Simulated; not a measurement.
# Cu2Bi4O8, r2SCAN: a self-consistent calculation at fixed positions

Program: an electronic-structure code (development build), plane waves with its own PAW datasets. The cell is strained, with displaced atoms. It was generated, and needn't be a real material.

## Input

Lengths are in Å, energies in eV and positions fractional. Keys for the starting density, mixing and convergence are left out.

```yaml
crystal:
  lattice:
    - [-0.018139, -0.021989, 5.940918]
    - [4.269263, -4.308979, 2.973269]
    - [4.336744, 4.358321, -2.999743]
  atoms:
    - { symbol: Cu, position: [0.188495, 0.000789, 0.003694] }
    - { symbol: Cu, position: [0.679911, 0.003696, 0.013926] }
    - { symbol: Bi, position: [0.331216, 0.83678, 0.49789] }
    - { symbol: Bi, position: [0.189463, 0.499219, 0.837231] }
    - { symbol: Bi, position: [0.679049, 0.146309, 0.495382] }
    - { symbol: Bi, position: [0.853808, 0.494054, 0.176141] }
    - { symbol: O, position: [0.855237, 0.890477, 0.307156] }
    - { symbol: O, position: [0.755922, 0.705149, 0.894997] }
    - { symbol: O, position: [0.451698, 0.104698, 0.701573] }
    - { symbol: O, position: [0.569649, 0.29739, 0.11798] }
    - { symbol: O, position: [0.258222, 0.103232, 0.302786] }
    - { symbol: O, position: [0.356471, 0.691847, 0.100709] }
    - { symbol: O, position: [0.057222, 0.902541, 0.702568] }
    - { symbol: O, position: [0.970451, 0.31249, 0.909098] }
kpoints:
  mp_grid: { grid: [4, 3, 3], shift: [0.5, 0.0, 0.0] }
magnetization:
  spin_polarized: false
scf:
  occupations: { method: fermi_dirac, width: 0.1017 }
  lower_state_search: "off"
hamiltonian:
  pseudopotentials: { kind: paw }
  xc: r2scan
basis:
  ecutwfc: 500
```

## Result

- Free energy: -67447.6046 eV per cell, -4817.6860 eV per atom (its zero depends on the PAW datasets)
- Energy extrapolated to zero smearing: -67447.5439 eV per cell
- Valence electrons: 146
- k-points at the start of the run: 18
- Spin: not polarised

Electrons near each atom are the smooth valence density's integral over a sphere (radii in Å: Cu 1.40, Bi 1.40, O 0.95). The spheres may overlap, only waves up to 11 Å⁻¹ are summed, and the values aren't ionic charges.

| Atom | Electrons |
|---|---|
| Cu 1 | 19.00 |
| Cu 2 | 19.10 |
| Bi 3 | 12.61 |
| Bi 4 | 12.64 |
| Bi 5 | 12.74 |
| Bi 6 | 12.59 |
| O 7 | 5.69 |
| O 8 | 5.59 |
| O 9 | 5.62 |
| O 10 | 5.64 |
| O 11 | 5.64 |
| O 12 | 5.65 |
| O 13 | 5.66 |
| O 14 | 5.62 |

Long-wave Fourier components of the smooth valence density, as the integral over the cell of the density times exp(-iG·r), in electrons:

| h k l | d, Å | Re | Im |
|---|---|---|---|
| 0 0 1 | 6.134 | 33.2 | -3.39 |
| 0 1 0 | 6.064 | 34.9 | -0.24 |
| 1 1 -1 | 4.913 | -0.93 | -1.23 |
| 1 0 -1 | 4.903 | -3.39 | -1.05 |
| 1 0 0 | 4.879 | 0.01 | -1.73 |
| 1 1 0 | 4.875 | -1.64 | 1.51 |
| 0 1 -1 | 4.322 | 1.14 | -0.01 |
| 0 1 1 | 4.303 | -1.07 | -2.28 |
| 1 1 -2 | 3.263 | 17.3 | 7.64 |
| 1 0 -2 | 3.256 | -19.8 | -9.31 |
| 1 0 1 | 3.235 | 20.0 | 5.85 |
| 1 2 -1 | 3.233 | -20.7 | -10.0 |
| 1 1 1 | 3.229 | -18.5 | -7.35 |
| 1 -1 -1 | 3.225 | 17.1 | 5.22 |

This state isn't known to be the ground state.
